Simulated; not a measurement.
# Rh4Tm4Ga4, r2SCAN: a self-consistent calculation at fixed positions

Program: an electronic-structure code (development build), plane waves with its own PAW datasets. The cell is a known structure type with other elements put in, then strained and with its atoms displaced. It was generated, and needn't be a real material.

## Input

Lengths are in Å, energies in eV and positions fractional. Keys for the starting density, mixing and convergence are left out.

```yaml
crystal:
  lattice:
    - [6.658582, -0.07834, -0.061263]
    - [-0.048542, 4.290706, 0.060842]
    - [-0.067435, 0.108081, 7.243592]
  atoms:
    - { symbol: Rh, position: [0.165772, 0.267974, 0.537571] }
    - { symbol: Rh, position: [0.329191, 0.778717, 0.083717] }
    - { symbol: Rh, position: [0.6745, 0.301331, 0.939652] }
    - { symbol: Rh, position: [0.825773, 0.818882, 0.42353] }
    - { symbol: Tm, position: [0.50823, 0.283299, 0.314005] }
    - { symbol: Tm, position: [0.001389, 0.736147, 0.813173] }
    - { symbol: Tm, position: [0.019966, 0.255269, 0.197172] }
    - { symbol: Tm, position: [0.506391, 0.808504, 0.70332] }
    - { symbol: Ga, position: [0.792263, 0.235805, 0.599018] }
    - { symbol: Ga, position: [0.71946, 0.775425, 0.083894] }
    - { symbol: Ga, position: [0.297751, 0.244342, 0.910886] }
    - { symbol: Ga, position: [0.202262, 0.778297, 0.413587] }
kpoints:
  mp_grid: { grid: [3, 4, 3], shift: [0.0, 0.0, 0.5] }
magnetization:
  spin_polarized: false
scf:
  occupations: { method: fermi_dirac, width: 0.0762 }
  lower_state_search: standard
hamiltonian:
  pseudopotentials: { kind: paw }
  xc: r2scan
basis:
  ecutwfc: 500
```

## Result

- Free energy: -92518.0321 eV per cell, -7709.8360 eV per atom (its zero depends on the PAW datasets)
- Energy extrapolated to zero smearing: -92517.6074 eV per cell
- Valence electrons: 212
- k-points at the start of the run: 19
- Spin: not polarised

Electrons near each atom are the smooth valence density's integral over a sphere (radii in Å: Rh 1.40, Tm 1.40, Ga 1.40). The spheres may overlap, only waves up to 11 Å⁻¹ are summed, and the values aren't ionic charges.

| Atom | Electrons |
|---|---|
| Rh 1 | 16.58 |
| Rh 2 | 16.53 |
| Rh 3 | 16.53 |
| Rh 4 | 16.59 |
| Tm 5 | 21.03 |
| Tm 6 | 21.01 |
| Tm 7 | 21.10 |
| Tm 8 | 21.02 |
| Ga 9 | 12.59 |
| Ga 10 | 12.58 |
| Ga 11 | 12.45 |
| Ga 12 | 12.69 |

Long-wave Fourier components of the smooth valence density, as its integral over the cell times exp(-iG·r), in electrons:

| h k l | d, Å | Re | Im |
|---|---|---|---|
| 0 0 1 | 7.240 | 0.17 | -4.22 |
| 1 0 0 | 6.657 | 1.19 | 0.11 |
| 1 0 -1 | 4.945 | -2.56 | 3.08 |
| 1 0 1 | 4.857 | -12.2 | -1.07 |
| 0 1 0 | 4.288 | 7.85 | -1.87 |
| 0 1 1 | 3.737 | -31.0 | 6.58 |
| 0 1 -1 | 3.644 | 17.2 | 2.25 |
| 1 -1 0 | 3.643 | -0.47 | 0.21 |
| 0 0 2 | 3.620 | -2.08 | 6.57 |
| 1 1 0 | 3.568 | -3.44 | 1.62 |
| 2 0 0 | 3.328 | 7.14 | -6.63 |
| 1 -1 -1 | 3.300 | -8.93 | 2.81 |
| 1 1 1 | 3.219 | 1.59 | -14.6 |
| 1 -1 1 | 3.210 | -2.84 | -20.1 |

This state isn't known to be the ground state.
